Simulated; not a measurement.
# Ho2S4Na2, PBE: a self-consistent calculation at fixed positions

Program: an electronic-structure code (development build), plane waves with its own PAW datasets. The cell matches entry 4030529 of the Crystallography Open Database, at 0.987 times its volume per atom.

## Input

Lengths are in Å, energies in eV and positions fractional. Keys for the starting density, mixing and convergence are left out.

```yaml
crystal:
  lattice:
    - [1.96863055, -1.13658246, 13.16742221]
    - [-1.96863055, 1.13659241, 6.5837111]
    - [1.96863055, 3.40976728, 0.0]
  atoms:
    - { symbol: Ho, position: [0.0, 0.0, 0.0], spin: 4.0 }
    - { symbol: Ho, position: [0.5, 0.0, 0.5], spin: -4.0 }
    - { symbol: S, position: [0.25749, 0.25749, 0.0] }
    - { symbol: S, position: [0.75749, 0.25749, 0.5] }
    - { symbol: S, position: [0.24251, 0.74251, 0.5] }
    - { symbol: S, position: [0.74251, 0.74251, 0.0] }
    - { symbol: Na, position: [0.0, 0.5, 0.5] }
    - { symbol: Na, position: [0.5, 0.5, 0.0] }
kpoints:
  mp_grid: { grid: [3, 5, 5], shift: [0.0, 0.0, 0.5] }
magnetization:
  spin_polarized: true
scf:
  occupations: { method: fermi_dirac }
hamiltonian:
  pseudopotentials: { kind: paw }
  xc: pbe
basis:
  ecutwfc: 420
```

## Result

- Free energy: -29233.8747 eV per cell, -3654.2343 eV per atom (its zero depends on the PAW datasets)
- Energy extrapolated to zero smearing: -29233.8575 eV per cell
- Valence electrons: 84
- k-points at the start of the run: 24
- Spin: collinear
- Total spin moment of the cell: about 0.0 μB

Electrons near each atom are the smooth valence density's integral over a sphere (radii in Å: Ho 1.40, S 1.32, Na 1.40). The spheres may overlap, only waves up to 11 Å⁻¹ are summed, and the values aren't ionic charges. The spin moments are the program's own, from other spheres that don't overlap.

| Atom | Electrons | Spin moment, μB |
|---|---|---|
| Ho 1 | 18.84 | 3.80 |
| Ho 2 | 18.84 | -3.80 |
| S 3 | 5.41 | -0.01 |
| S 4 | 5.41 | 0.01 |
| S 5 | 5.41 | 0.01 |
| S 6 | 5.41 | -0.01 |
| Na 7 | 8.27 | 0.00 |
| Na 8 | 8.27 | 0.00 |

Long-wave Fourier components of the smooth valence density, as its integral over the cell times exp(-iG·r), in electrons:

| h k l | d, Å | Re | Im |
|---|---|---|---|
| 2 1 0 | 6.584 | 23.8 | 0.00 |
| 0 1 0 | 3.360 | 14.3 | 0.00 |
| 1 0 1 | 3.360 | 14.3 | 0.00 |
| 1 0 -1 | 3.360 | 14.3 | 0.00 |
| 4 2 0 | 3.292 | 30.4 | 0.00 |
| 1 1 1 | 3.223 | 29.8 | 0.00 |
| 1 1 -1 | 3.223 | 29.8 | 0.00 |
| 2 0 0 | 3.223 | 29.8 | 0.00 |
| 2 2 0 | 2.806 | 47.9 | 0.00 |
| 3 1 -1 | 2.806 | 47.9 | 0.00 |
| 3 1 1 | 2.806 | 47.9 | 0.00 |
| 3 2 -1 | 2.581 | 9.67 | 0.00 |
| 3 2 1 | 2.581 | 9.67 | 0.00 |
| 4 1 0 | 2.581 | 9.67 | 0.00 |

This state isn't known to be the ground state. An open f shell has many self-consistent states, and a run often ends in a higher one.
